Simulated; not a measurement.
# Se8La4Pd4, PBE: a self-consistent calculation at fixed positions

Program: an electronic-structure code (development build), plane waves with its own PAW datasets. The cell is a known structure type with other elements put in, then strained and with its atoms displaced. It was generated, and needn't be a real material.

## Input

Lengths are in Å, energies in eV and positions fractional. Keys for the starting density, mixing and convergence are left out.

```yaml
crystal:
  lattice:
    - [7.058334, -0.06334, -0.097046]
    - [-0.070474, 7.885841, 0.134584]
    - [-1.085309, 0.135611, 6.943628]
  atoms:
    - { symbol: Se, position: [0.574294, 0.299021, 0.068007] }
    - { symbol: Se, position: [0.432108, 0.810102, 0.558709] }
    - { symbol: Se, position: [0.418462, 0.751939, 0.995415] }
    - { symbol: Se, position: [0.618982, 0.240283, 0.519484] }
    - { symbol: La, position: [0.273644, 0.058835, 0.161209] }
    - { symbol: La, position: [0.70989, 0.547059, 0.301687] }
    - { symbol: La, position: [0.656185, 0.947186, 0.815919] }
    - { symbol: La, position: [0.272188, 0.476845, 0.705592] }
    - { symbol: Se, position: [0.041364, 0.345673, 0.316049] }
    - { symbol: Se, position: [0.889767, 0.853125, 0.210176] }
    - { symbol: Se, position: [0.892509, 0.592768, 0.676537] }
    - { symbol: Se, position: [0.073029, 0.060632, 0.75946] }
    - { symbol: Pd, position: [0.07245, 0.686849, 0.01676] }
    - { symbol: Pd, position: [0.90106, 0.141193, 0.417182] }
    - { symbol: Pd, position: [0.913488, 0.398716, 0.967314] }
    - { symbol: Pd, position: [0.079872, 0.86247, 0.561416] }
kpoints:
  mp_grid: { grid: [3, 3, 3], shift: [0.5, 0.0, 0.5] }
magnetization:
  spin_polarized: false
scf:
  occupations: { method: fermi_dirac }
  lower_state_search: "off"
hamiltonian:
  pseudopotentials: { kind: paw }
  xc: pbe
basis:
  ecutwfc: 420
```

## Result

- Free energy: -96658.3123 eV per cell, -6041.1445 eV per atom (its zero depends on the PAW datasets)
- Energy extrapolated to zero smearing: -96658.1257 eV per cell
- Valence electrons: 244
- k-points at the start of the run: 14
- Spin: not polarised

Electrons near each atom are the smooth valence density's integral over a sphere (radii in Å: Se 1.40, La 1.40, Pd 1.40). The spheres may overlap, only waves up to 11 Å⁻¹ are summed, and the values aren't ionic charges.

| Atom | Electrons |
|---|---|
| Se 1 | 15.15 |
| Se 2 | 15.31 |
| Se 3 | 15.26 |
| Se 4 | 15.13 |
| La 5 | 8.17 |
| La 6 | 8.38 |
| La 7 | 8.41 |
| La 8 | 8.17 |
| Se 9 | 15.73 |
| Se 10 | 15.21 |
| Se 11 | 15.22 |
| Se 12 | 15.41 |
| Pd 13 | 17.36 |
| Pd 14 | 17.81 |
| Pd 15 | 17.32 |
| Pd 16 | 17.64 |

Long-wave Fourier components of the smooth valence density, as its integral over the cell times exp(-iG·r), in electrons:

| h k l | d, Å | Re | Im |
|---|---|---|---|
| 0 1 0 | 7.881 | 4.89 | 8.29 |
| 1 0 0 | 6.958 | 47.1 | 13.1 |
| 0 0 1 | 6.925 | -2.20 | 1.88 |
| 1 0 -1 | 5.380 | -20.9 | -3.80 |
| 0 1 1 | 5.295 | -41.9 | 13.8 |
| 1 -1 0 | 5.247 | -28.2 | -13.8 |
| 1 1 0 | 5.185 | 24.4 | -11.7 |
| 0 1 -1 | 5.114 | -4.43 | 8.34 |
| 1 0 1 | 4.543 | 7.56 | -10.2 |
| 1 -1 -1 | 4.521 | -14.0 | -0.17 |
| 1 1 -1 | 4.370 | -20.0 | 5.09 |
| 1 1 1 | 3.962 | -11.5 | 4.18 |
| 0 2 0 | 3.941 | -29.9 | 20.0 |
| 1 -1 1 | 3.910 | -8.79 | -15.6 |

This state isn't known to be the ground state.
